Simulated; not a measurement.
# As8V6, a composed functional: a self-consistent calculation at fixed positions

Program: an electronic-structure code (development build), plane waves with its own PAW datasets. The cell is a known structure type with other elements put in, at an estimated volume. It was generated, and needn't be a real material.

## Input

Lengths are in Å, energies in eV and positions fractional. Keys for the starting density, mixing and convergence are left out.

```yaml
crystal:
  lattice:
    - [-3.987001, 3.987001, 3.987001]
    - [3.987001, -3.987001, 3.987001]
    - [3.987001, 3.987001, -3.987001]
  atoms:
    - { symbol: As, position: [0.166, 0.166, 0.166] }
    - { symbol: As, position: [0.834, 0.5, 0.0] }
    - { symbol: As, position: [0.5, 0.0, 0.334] }
    - { symbol: As, position: [0.0, 0.834, 0.5] }
    - { symbol: As, position: [0.334, 0.5, 0.0] }
    - { symbol: As, position: [0.666, 0.666, 0.666] }
    - { symbol: As, position: [0.0, 0.334, 0.5] }
    - { symbol: As, position: [0.5, 0.0, 0.834] }
    - { symbol: V, position: [0.25, 0.625, 0.375] }
    - { symbol: V, position: [0.375, 0.25, 0.625] }
    - { symbol: V, position: [0.75, 0.875, 0.125] }
    - { symbol: V, position: [0.125, 0.75, 0.875] }
    - { symbol: V, position: [0.625, 0.375, 0.25] }
    - { symbol: V, position: [0.875, 0.125, 0.75] }
kpoints:
  mp_grid: { grid: [3, 3, 3], shift: [0.0, 0.0, 0.0] }
magnetization:
  spin_polarized: false
scf:
  occupations: { method: fermi_dirac }
  lower_state_search: "off"
hamiltonian:
  pseudopotentials: { kind: paw }
  xc: { exchange: { pbe: 0.6, b88: 0.4 }, correlation: pbe }
basis:
  ecutwfc: 420
```

## Result

- Free energy: -56371.0791 eV per cell, -4026.5057 eV per atom (its zero depends on the PAW datasets)
- Energy extrapolated to zero smearing: -56370.7333 eV per cell
- Valence electrons: 198
- k-points at the start of the run: 4
- Spin: not polarised

Electrons near each atom are the smooth valence density's integral over a sphere (radii in Å: As 1.40, V 1.40). The spheres may overlap, only waves up to 11 Å⁻¹ are summed, and the values aren't ionic charges.

| Atom | Electrons |
|---|---|
| As 1 | 14.07 |
| As 2 | 14.07 |
| As 3 | 14.07 |
| As 4 | 14.07 |
| As 5 | 14.07 |
| As 6 | 14.07 |
| As 7 | 14.07 |
| As 8 | 14.07 |
| V 9 | 11.91 |
| V 10 | 11.91 |
| V 11 | 11.91 |
| V 12 | 11.91 |
| V 13 | 11.91 |
| V 14 | 11.91 |

Long-wave Fourier components of the smooth valence density, as its integral over the cell times exp(-iG·r), in electrons:

| h k l | d, Å | Re | Im |
|---|---|---|---|
| 0 1 1 | 3.255 | -14.0 | 6.39 |
| 0 1 -2 | 3.255 | -14.0 | 6.39 |
| 0 2 -1 | 3.255 | 14.0 | 6.39 |
| 1 0 1 | 3.255 | -14.0 | 6.39 |
| 1 0 -2 | 3.255 | 14.0 | -6.39 |
| 1 1 0 | 3.255 | -14.0 | 6.39 |
| 1 1 -2 | 3.255 | 14.0 | -6.39 |
| 1 -2 0 | 3.255 | -14.0 | 6.39 |
| 1 -2 1 | 3.255 | 14.0 | -6.39 |
| 2 0 -1 | 3.255 | -14.0 | -6.39 |
| 2 -1 0 | 3.255 | 14.0 | 6.39 |
| 2 -1 -1 | 3.255 | 14.0 | 6.39 |
| 0 0 2 | 2.819 | 3.69 | 0.00 |
| 0 2 0 | 2.819 | 3.69 | 0.00 |

This state isn't known to be the ground state.
